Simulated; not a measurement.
# Cu4CaNS4, PBE: a self-consistent calculation at fixed positions

Program: an electronic-structure code (development build), plane waves with its own PAW datasets. The cell is a crystal's, with a point defect. It was generated, and needn't be a real material.

## Input

Lengths are in Å, energies in eV and positions fractional. Keys for the starting density, mixing and convergence are left out.

```yaml
crystal:
  lattice:
    - [5.730922, 3.236592, -0.055721]
    - [-1.927714, 3.266742, 0.013916]
    - [-0.057645, -0.006679, 6.28517]
  atoms:
    - { symbol: Cu, position: [0.15851, 0.536807, 0.383917] }
    - { symbol: Cu, position: [0.634844, 0.960162, 0.356349] }
    - { symbol: Cu, position: [0.34898, 0.019613, 0.59388] }
    - { symbol: Cu, position: [0.848312, 0.435026, 0.617861] }
    - { symbol: Ca, position: [0.973089, 0.976256, 0.014947] }
    - { symbol: "N", position: [0.47913, 0.484536, 0.990761] }
    - { symbol: S, position: [0.188943, 0.506357, 0.735915] }
    - { symbol: S, position: [0.644816, 0.936919, 0.748705] }
    - { symbol: S, position: [0.341489, 0.971185, 0.267166] }
    - { symbol: S, position: [0.844334, 0.513098, 0.21528] }
kpoints:
  mp_grid: { grid: [3, 5, 3], shift: [0.5, 0.5, 0.5] }
magnetization:
  spin_polarized: false
scf:
  occupations: { method: fermi_dirac }
  lower_state_search: "off"
hamiltonian:
  pseudopotentials: { kind: paw }
  xc: pbe
basis:
  ecutwfc: 420
```

## Result

- Free energy: -32307.4755 eV per cell, -3230.7475 eV per atom (its zero depends on the PAW datasets)
- Energy extrapolated to zero smearing: -32307.3719 eV per cell
- Valence electrons: 115
- k-points at the start of the run: 23
- Spin: not polarised

Electrons near each atom are the smooth valence density's integral over a sphere (radii in Å: Cu 1.40, Ca 1.40, N 1.02, S 1.32). The spheres may overlap, only waves up to 11 Å⁻¹ are summed, and the values aren't ionic charges.

| Atom | Electrons |
|---|---|
| Cu 1 | 19.01 |
| Cu 2 | 18.89 |
| Cu 3 | 19.22 |
| Cu 4 | 18.52 |
| Ca 5 | 8.80 |
| N 6 | 4.17 |
| S 7 | 5.45 |
| S 8 | 5.37 |
| S 9 | 5.82 |
| S 10 | 5.55 |

Long-wave Fourier components of the smooth valence density, as its integral over the cell times exp(-iG·r), in electrons:

| h k l | d, Å | Re | Im |
|---|---|---|---|
| 1 0 0 | 6.580 | 0.54 | -1.42 |
| 0 0 1 | 6.284 | -38.8 | -4.32 |
| 1 0 -1 | 4.583 | 5.39 | 4.35 |
| 1 0 1 | 4.507 | 4.21 | 7.87 |
| 0 1 0 | 3.792 | 3.56 | 2.42 |
| 1 -1 0 | 3.313 | -34.1 | 3.80 |
| 2 0 0 | 3.290 | -14.0 | 3.31 |
| 1 1 0 | 3.259 | -28.4 | -1.30 |
| 0 1 1 | 3.257 | 11.4 | -2.11 |
| 0 1 -1 | 3.237 | -8.53 | 5.21 |
| 0 0 2 | 3.142 | 3.47 | -1.23 |
| 1 -1 -1 | 2.949 | 15.3 | -0.51 |
| 2 0 -1 | 2.935 | 48.9 | 1.71 |
| 1 -1 1 | 2.913 | 55.2 | 1.18 |

This state isn't known to be the ground state.
